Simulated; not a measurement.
# Y2O12Ba4Nb2, a composed functional: a self-consistent calculation at fixed positions

Program: an electronic-structure code (development build), plane waves with its own PAW datasets. The cell is strained, with displaced atoms. It was generated, and needn't be a real material.

## Input

Lengths are in Å, energies in eV and positions fractional. Keys for the starting density, mixing and convergence are left out.

```yaml
crystal:
  lattice:
    - [-4.205625, 0.019316, 4.218691]
    - [4.192316, 0.00581, 4.205382]
    - [-0.013505, 8.273781, 0.025126]
  atoms:
    - { symbol: "Y", position: [0.981425, 0.985716, 0.009693] }
    - { symbol: "Y", position: [0.50373, 0.501539, 0.486455] }
    - { symbol: O, position: [0.220868, 0.783989, 0.486158] }
    - { symbol: O, position: [0.748312, 0.249416, 0.000832] }
    - { symbol: O, position: [0.988337, 0.009979, 0.274028] }
    - { symbol: O, position: [0.500875, 0.504026, 0.744204] }
    - { symbol: O, position: [0.257769, 0.72585, 0.006415] }
    - { symbol: O, position: [0.766116, 0.228829, 0.485151] }
    - { symbol: O, position: [0.990658, 0.011797, 0.729517] }
    - { symbol: O, position: [0.493368, 0.485259, 0.233008] }
    - { symbol: O, position: [0.241205, 0.270227, 0.990762] }
    - { symbol: O, position: [0.758396, 0.780405, 0.503748] }
    - { symbol: O, position: [0.209637, 0.240808, 0.484859] }
    - { symbol: O, position: [0.720721, 0.738867, 0.014771] }
    - { symbol: Ba, position: [0.997385, 0.501531, 0.255784] }
    - { symbol: Ba, position: [0.492845, 0.002726, 0.750266] }
    - { symbol: Ba, position: [0.008721, 0.495276, 0.756569] }
    - { symbol: Ba, position: [0.492126, 0.012063, 0.236294] }
    - { symbol: Nb, position: [0.986275, 0.026686, 0.508102] }
    - { symbol: Nb, position: [0.500142, 0.509252, 0.008082] }
kpoints:
  mp_grid: { grid: [3, 3, 2], shift: [0.0, 0.0, 0.0] }
magnetization:
  spin_polarized: false
scf:
  occupations: { method: tetrahedron }
  lower_state_search: "off"
hamiltonian:
  pseudopotentials: { kind: paw }
  xc: { exchange: r2scan, correlation: pbe }
basis:
  ecutwfc: 500
```

## Result

- Free energy: -47558.3638 eV per cell, -2377.9182 eV per atom (its zero depends on the PAW datasets)
- Valence electrons: 160
- k-points at the start of the run: 10
- Spin: not polarised

Electrons near each atom are the smooth valence density's integral over a sphere (radii in Å: Y 1.40, O 0.95, Ba 1.40, Nb 1.40). The spheres may overlap, only waves up to 11 Å⁻¹ are summed, and the values aren't ionic charges.

| Atom | Electrons |
|---|---|
| Y 1 | 9.25 |
| Y 2 | 9.18 |
| O 3 | 5.75 |
| O 4 | 5.77 |
| O 5 | 5.83 |
| O 6 | 5.74 |
| O 7 | 5.80 |
| O 8 | 5.91 |
| O 9 | 5.86 |
| O 10 | 5.88 |
| O 11 | 5.73 |
| O 12 | 5.77 |
| O 13 | 5.85 |
| O 14 | 5.85 |
| Ba 15 | 7.38 |
| Ba 16 | 7.35 |
| Ba 17 | 7.36 |
| Ba 18 | 7.38 |
| Nb 19 | 12.98 |
| Nb 20 | 12.03 |

Long-wave Fourier components of the smooth valence density, as the integral over the cell of the density times exp(-iG·r), in electrons:

| h k l | d, Å | Re | Im |
|---|---|---|---|
| 0 0 1 | 8.274 | -0.52 | -3.28 |
| 1 0 0 | 5.957 | 2.31 | 1.81 |
| 0 1 0 | 5.938 | 1.34 | -2.48 |
| 1 0 1 | 4.849 | -9.89 | 0.23 |
| 0 1 1 | 4.829 | -10.1 | 3.44 |
| 0 1 -1 | 4.820 | -9.69 | 1.71 |
| 1 0 -1 | 4.819 | -10.5 | -1.43 |
| 1 1 0 | 4.212 | 31.6 | -0.07 |
| 1 -1 0 | 4.199 | 31.3 | 6.97 |
| 0 0 2 | 4.137 | 31.2 | -0.99 |
| 1 1 1 | 3.763 | -0.98 | 0.36 |
| 1 -1 1 | 3.749 | -2.96 | -0.27 |
| 1 1 -1 | 3.744 | -2.73 | 3.34 |
| 1 -1 -1 | 3.740 | -0.55 | 0.36 |

This state isn't known to be the ground state.
